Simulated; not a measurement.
# Nd2O2Cl2, PBE: a self-consistent calculation at fixed positions

Program: an electronic-structure code (development build), plane waves with its own PAW datasets. The cell is strained, with displaced atoms. It was generated, and needn't be a real material.

## Input

Lengths are in Å, energies in eV and positions fractional. Keys for the starting density, mixing and convergence are left out.

```yaml
crystal:
  lattice:
    - [3.889935, 0.038582, -0.04704]
    - [0.038582, 3.838825, -0.01727]
    - [-0.079399, -0.029151, 6.766517]
  atoms:
    - { symbol: Nd, position: [0.007277, 0.496434, 0.180769] }
    - { symbol: Nd, position: [0.50737, 0.004966, 0.81496] }
    - { symbol: O, position: [0.996134, 0.993077, 0.99939] }
    - { symbol: O, position: [0.49654, 0.502225, 0.998519] }
    - { symbol: Cl, position: [0.00217, 0.5129, 0.640115] }
    - { symbol: Cl, position: [0.486437, 0.003194, 0.359414] }
kpoints:
  mp_grid: { grid: [5, 5, 3], shift: [0.0, 0.0, 0.0] }
magnetization:
  spin_polarized: false
scf:
  occupations: { method: fermi_dirac }
  lower_state_search: "off"
hamiltonian:
  pseudopotentials: { kind: paw }
  xc: pbe
basis:
  ecutwfc: 420
```

## Result

- Free energy: -17965.2752 eV per cell, -2994.2125 eV per atom (its zero depends on the PAW datasets)
- Energy extrapolated to zero smearing: -17964.7024 eV per cell
- Valence electrons: 54
- k-points at the start of the run: 38
- Spin: not polarised

Electrons near each atom are the smooth valence density's integral over a sphere (radii in Å: Nd 1.40, O 0.95, Cl 1.28). The spheres may overlap, only waves up to 11 Å⁻¹ are summed, and the values aren't ionic charges.

| Atom | Electrons |
|---|---|
| Nd 1 | 11.66 |
| Nd 2 | 11.66 |
| O 3 | 5.74 |
| O 4 | 5.73 |
| Cl 5 | 6.29 |
| Cl 6 | 6.29 |

Long-wave Fourier components of the smooth valence density, as its integral over the cell times exp(-iG·r), in electrons:

| h k l | d, Å | Re | Im |
|---|---|---|---|
| 0 0 1 | 6.765 | 13.3 | 0.19 |
| 1 0 0 | 3.889 | 0.01 | -0.45 |
| 0 1 0 | 3.838 | 0.01 | 0.12 |
| 1 0 -1 | 3.406 | 1.04 | 7.75 |
| 0 0 2 | 3.382 | -1.85 | -0.15 |
| 0 1 -1 | 3.350 | 0.08 | -7.36 |
| 1 0 1 | 3.337 | -0.69 | -7.06 |
| 0 1 1 | 3.326 | -0.45 | 7.21 |
| 1 1 0 | 2.759 | -9.38 | 1.01 |
| 1 -1 0 | 2.705 | -8.96 | 0.02 |
| 1 0 -2 | 2.583 | 0.39 | 13.5 |
| 1 1 -1 | 2.575 | 7.88 | 0.46 |
| 0 1 -2 | 2.548 | -0.53 | -12.6 |
| 1 1 1 | 2.535 | 6.57 | 0.48 |

This state isn't known to be the ground state.
